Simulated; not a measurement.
# Mn2S4Cs4, r2SCAN: a self-consistent calculation at fixed positions

Program: an electronic-structure code (development build), plane waves with its own PAW datasets. The cell is strained, with displaced atoms. It was generated, and needn't be a real material.

## Input

Lengths are in Å, energies in eV and positions fractional. Keys for the starting density, mixing and convergence are left out.

```yaml
crystal:
  lattice:
    - [-0.022347, -0.013083, 6.295233]
    - [7.48124, -0.029294, -0.026441]
    - [3.725196, 6.809573, -3.174892]
  atoms:
    - { symbol: Mn, position: [0.281484, 0.953822, 0.050345] }
    - { symbol: Mn, position: [0.75739, 0.971643, 0.015913] }
    - { symbol: S, position: [0.828072, 0.320486, 0.751111] }
    - { symbol: S, position: [0.107699, 0.761221, 0.13882] }
    - { symbol: S, position: [0.588174, 0.090474, 0.179657] }
    - { symbol: S, position: [0.430036, 0.923141, 0.789989] }
    - { symbol: Cs, position: [0.124879, 0.188693, 0.29928] }
    - { symbol: Cs, position: [0.790038, 0.854281, 0.665343] }
    - { symbol: Cs, position: [0.381617, 0.483296, 0.68062] }
    - { symbol: Cs, position: [0.653297, 0.490692, 0.325237] }
kpoints:
  mp_grid: { grid: [3, 3, 3], shift: [0.0, 0.5, 0.5] }
magnetization:
  spin_polarized: false
scf:
  occupations: { method: fermi_dirac }
  lower_state_search: "off"
hamiltonian:
  pseudopotentials: { kind: paw }
  xc: r2scan
basis:
  ecutwfc: 500
```

## Result

- Free energy: -34178.4787 eV per cell, -3417.8479 eV per atom (its zero depends on the PAW datasets)
- Energy extrapolated to zero smearing: -34178.3590 eV per cell
- Valence electrons: 90
- k-points at the start of the run: 14
- Spin: not polarised

Electrons near each atom are the smooth valence density's integral over a sphere (radii in Å: Mn 1.40, S 1.32, Cs 1.40). The spheres may overlap, only waves up to 11 Å⁻¹ are summed, and the values aren't ionic charges.

| Atom | Electrons |
|---|---|
| Mn 1 | 14.88 |
| Mn 2 | 14.31 |
| S 3 | 5.29 |
| S 4 | 5.90 |
| S 5 | 5.36 |
| S 6 | 5.29 |
| Cs 7 | 6.70 |
| Cs 8 | 6.73 |
| Cs 9 | 6.74 |
| Cs 10 | 6.73 |

Long-wave Fourier components of the smooth valence density, as its integral over the cell times exp(-iG·r), in electrons:

| h k l | d, Å | Re | Im |
|---|---|---|---|
| 0 0 1 | 6.817 | 22.0 | -4.34 |
| 0 1 0 | 6.580 | 26.8 | 4.33 |
| 0 1 1 | 6.537 | 27.1 | 2.04 |
| 1 0 -1 | 5.724 | 5.31 | 1.36 |
| 1 0 0 | 5.706 | -6.77 | 4.69 |
| 1 -1 -1 | 4.834 | -2.32 | -1.33 |
| 1 1 0 | 4.800 | 2.17 | -1.00 |
| 1 -1 0 | 3.947 | -2.25 | 0.75 |
| 1 1 -1 | 3.940 | 3.93 | 3.66 |
| 1 -1 -2 | 3.940 | 0.41 | -2.50 |
| 1 1 1 | 3.910 | -5.16 | 1.34 |
| 0 1 -1 | 3.898 | 29.4 | 12.7 |
| 0 1 2 | 3.871 | 28.9 | -2.34 |
| 0 2 1 | 3.740 | 3.82 | 6.94 |

This state isn't known to be the ground state.
